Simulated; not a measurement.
# Zr2P2S8O10Pb4, r2SCAN: a self-consistent calculation at fixed positions

Program: an electronic-structure code (development build), plane waves with its own PAW datasets. The cell is a stack of two films. It was generated, and needn't be a real material.

## Input

Lengths are in Å, energies in eV and positions fractional. Keys for the starting density, mixing and convergence are left out.

```yaml
crystal:
  lattice:
    - [7.005867, -0.067931, 0.01168]
    - [-0.05899, 6.21694, 0.07904]
    - [0.018714, 0.145825, 11.024219]
  atoms:
    - { symbol: Zr, position: [0.588429, 0.995339, 0.212982] }
    - { symbol: Zr, position: [0.07129, 0.014814, 0.224145] }
    - { symbol: P, position: [0.827681, 0.550995, 0.365579] }
    - { symbol: P, position: [0.83179, 0.42892, 0.089431] }
    - { symbol: S, position: [0.049785, 0.507743, 0.22338] }
    - { symbol: S, position: [0.618402, 0.505643, 0.2193] }
    - { symbol: S, position: [0.818242, 0.865857, 0.390861] }
    - { symbol: S, position: [0.829601, 0.120066, 0.047889] }
    - { symbol: S, position: [0.326918, 0.8746, 0.06041] }
    - { symbol: S, position: [0.322553, 0.141735, 0.368795] }
    - { symbol: O, position: [0.873263, 0.015237, 0.702835] }
    - { symbol: O, position: [0.873799, 0.508162, 0.690494] }
    - { symbol: O, position: [0.75818, 0.250017, 0.91681] }
    - { symbol: O, position: [0.973723, 0.266827, 0.476865] }
    - { symbol: S, position: [0.37592, 0.75967, 0.535299] }
    - { symbol: S, position: [0.33303, 0.751458, 0.864947] }
    - { symbol: Pb, position: [0.631416, 0.248208, 0.730252] }
    - { symbol: Pb, position: [0.127874, 0.253492, 0.663679] }
    - { symbol: O, position: [0.52149, 0.765957, 0.80204] }
    - { symbol: O, position: [0.218513, 0.753698, 0.596306] }
    - { symbol: O, position: [0.494232, 0.967107, 0.561322] }
    - { symbol: O, position: [0.248271, 0.977744, 0.838482] }
    - { symbol: O, position: [0.226394, 0.542439, 0.84485] }
    - { symbol: O, position: [0.494074, 0.540302, 0.55373] }
    - { symbol: Pb, position: [0.885921, 0.758797, 0.852345] }
    - { symbol: Pb, position: [0.848813, 0.757857, 0.554458] }
kpoints:
  mp_grid: { grid: [3, 3, 2], shift: [0.5, 0.0, 0.0] }
magnetization:
  spin_polarized: false
scf:
  occupations: { method: gaussian, width: 0.0597 }
  lower_state_search: "off"
hamiltonian:
  pseudopotentials: { kind: paw }
  xc: r2scan
basis:
  ecutwfc: 500
```

## Result

- Free energy: -70507.6698 eV per cell, -2711.8335 eV per atom (its zero depends on the PAW datasets)
- Energy extrapolated to zero smearing: -70507.6544 eV per cell
- Valence electrons: 198
- k-points at the start of the run: 10
- Spin: not polarised

Electrons near each atom are the smooth valence density's integral over a sphere (radii in Å: Zr 1.40, P 1.39, S 1.32, O 0.95, Pb 1.40). The spheres may overlap, only waves up to 11 Å⁻¹ are summed, and the values aren't ionic charges.

| Atom | Electrons |
|---|---|
| Zr 1 | 9.88 |
| Zr 2 | 9.85 |
| P 3 | 5.09 |
| P 4 | 5.11 |
| S 5 | 5.43 |
| S 6 | 5.48 |
| S 7 | 6.41 |
| S 8 | 6.08 |
| S 9 | 5.35 |
| S 10 | 5.24 |
| O 11 | 5.67 |
| O 12 | 5.65 |
| O 13 | 5.72 |
| O 14 | 5.46 |
| S 15 | 9.06 |
| S 16 | 8.37 |
| Pb 17 | 11.89 |
| Pb 18 | 11.86 |
| O 19 | 5.89 |
| O 20 | 6.25 |
| O 21 | 5.83 |
| O 22 | 5.81 |
| O 23 | 5.84 |
| O 24 | 5.73 |
| Pb 25 | 11.86 |
| Pb 26 | 12.60 |

Long-wave Fourier components of the smooth valence density, as its integral over the cell times exp(-iG·r), in electrons:

| h k l | d, Å | Re | Im |
|---|---|---|---|
| 0 0 1 | 11.021 | -17.3 | 30.5 |
| 1 0 0 | 7.005 | 14.5 | 18.1 |
| 0 1 0 | 6.215 | 17.8 | 12.9 |
| 1 0 1 | 5.922 | -1.30 | 2.22 |
| 1 0 -1 | 5.902 | -2.78 | -0.39 |
| 0 0 2 | 5.511 | -23.0 | -12.6 |
| 0 1 1 | 5.474 | -1.26 | -12.4 |
| 0 1 -1 | 5.354 | 9.58 | 5.96 |
| 1 -1 0 | 4.694 | -8.26 | -0.89 |
| 1 1 0 | 4.605 | -1.43 | -9.66 |
| 1 -1 -1 | 4.345 | -14.3 | 1.43 |
| 1 0 2 | 4.339 | -0.20 | -1.94 |
| 1 0 -2 | 4.323 | -2.48 | -1.77 |
| 1 -1 1 | 4.292 | -18.8 | -7.01 |

This state isn't known to be the ground state.
